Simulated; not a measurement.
# Bi4MnS7, PBE: a self-consistent calculation at fixed positions

Program: an electronic-structure code (development build), plane waves with its own PAW datasets. The cell is a slab in vacuum. It was generated, and needn't be a real material.

## Input

Lengths are in Å, energies in eV and positions fractional. Keys for the starting density, mixing and convergence are left out.

```yaml
crystal:
  lattice:
    - [6.820737, 0.0, 0.0]
    - [-1.108457, -3.868801, 0.0]
    - [0.0, 0.0, 20.001466]
  atoms:
    - { symbol: Bi, position: [0.694333, 0.374435, 0.562762] }
    - { symbol: Bi, position: [0.124117, 0.082288, 0.477767] }
    - { symbol: Bi, position: [0.757979, 0.375569, 0.13314] }
    - { symbol: Bi, position: [0.615146, 0.835616, 0.322451] }
    - { symbol: Mn, position: [0.181125, 0.104709, 0.229167] }
    - { symbol: S, position: [0.022536, 0.006948, 0.114029] }
    - { symbol: S, position: [0.332046, 0.177975, 0.345005] }
    - { symbol: S, position: [0.855101, 0.44713, 0.436572] }
    - { symbol: S, position: [0.496675, 0.736399, 0.020709] }
    - { symbol: S, position: [0.897138, 0.464154, 0.255526] }
    - { symbol: S, position: [0.459851, 0.732936, 0.201054] }
    - { symbol: S, position: [0.419217, 0.737814, 0.517631] }
kpoints:
  mp_grid: { grid: [3, 5, 1], shift: [0.0, 0.0, 0.0] }
magnetization:
  spin_polarized: false
scf:
  occupations: { method: fermi_dirac }
  lower_state_search: "off"
hamiltonian:
  pseudopotentials: { kind: paw }
  xc: pbe
basis:
  ecutwfc: 420
```

## Result

- Free energy: -59797.3581 eV per cell, -4983.1132 eV per atom (its zero depends on the PAW datasets)
- Energy extrapolated to zero smearing: -59797.1041 eV per cell
- Valence electrons: 117
- k-points at the start of the run: 8
- Spin: not polarised

Electrons near each atom are the smooth valence density's integral over a sphere (radii in Å: Bi 1.40, Mn 1.40, S 1.32). The spheres may overlap, only waves up to 11 Å⁻¹ are summed, and the values aren't ionic charges.

| Atom | Electrons |
|---|---|
| Bi 1 | 12.61 |
| Bi 2 | 12.61 |
| Bi 3 | 12.63 |
| Bi 4 | 12.62 |
| Mn 5 | 13.92 |
| S 6 | 5.18 |
| S 7 | 5.22 |
| S 8 | 5.17 |
| S 9 | 4.82 |
| S 10 | 5.21 |
| S 11 | 5.16 |
| S 12 | 5.19 |

Long-wave Fourier components of the smooth valence density, as its integral over the cell times exp(-iG·r), in electrons:

| h k l | d, Å | Re | Im |
|---|---|---|---|
| 0 0 1 | 20.002 | -25.4 | -57.9 |
| 0 0 2 | 10.001 | 2.86 | -14.3 |
| 0 0 3 | 6.667 | -22.9 | 12.2 |
| 1 0 0 | 6.557 | -3.24 | 9.62 |
| 1 0 1 | 6.231 | -1.21 | -1.07 |
| 1 0 -1 | 6.231 | 2.13 | 3.19 |
| 1 0 2 | 5.483 | 11.9 | 1.58 |
| 1 0 -2 | 5.483 | -11.6 | 8.72 |
| 0 0 4 | 5.000 | 13.0 | -8.12 |
| 1 0 3 | 4.675 | -14.9 | -3.84 |
| 1 0 -3 | 4.675 | -21.6 | 12.1 |
| 0 0 5 | 4.000 | -8.74 | 6.35 |
| 1 0 4 | 3.976 | 22.8 | -4.56 |
| 1 0 -4 | 3.976 | -12.8 | -42.7 |

This state isn't known to be the ground state.
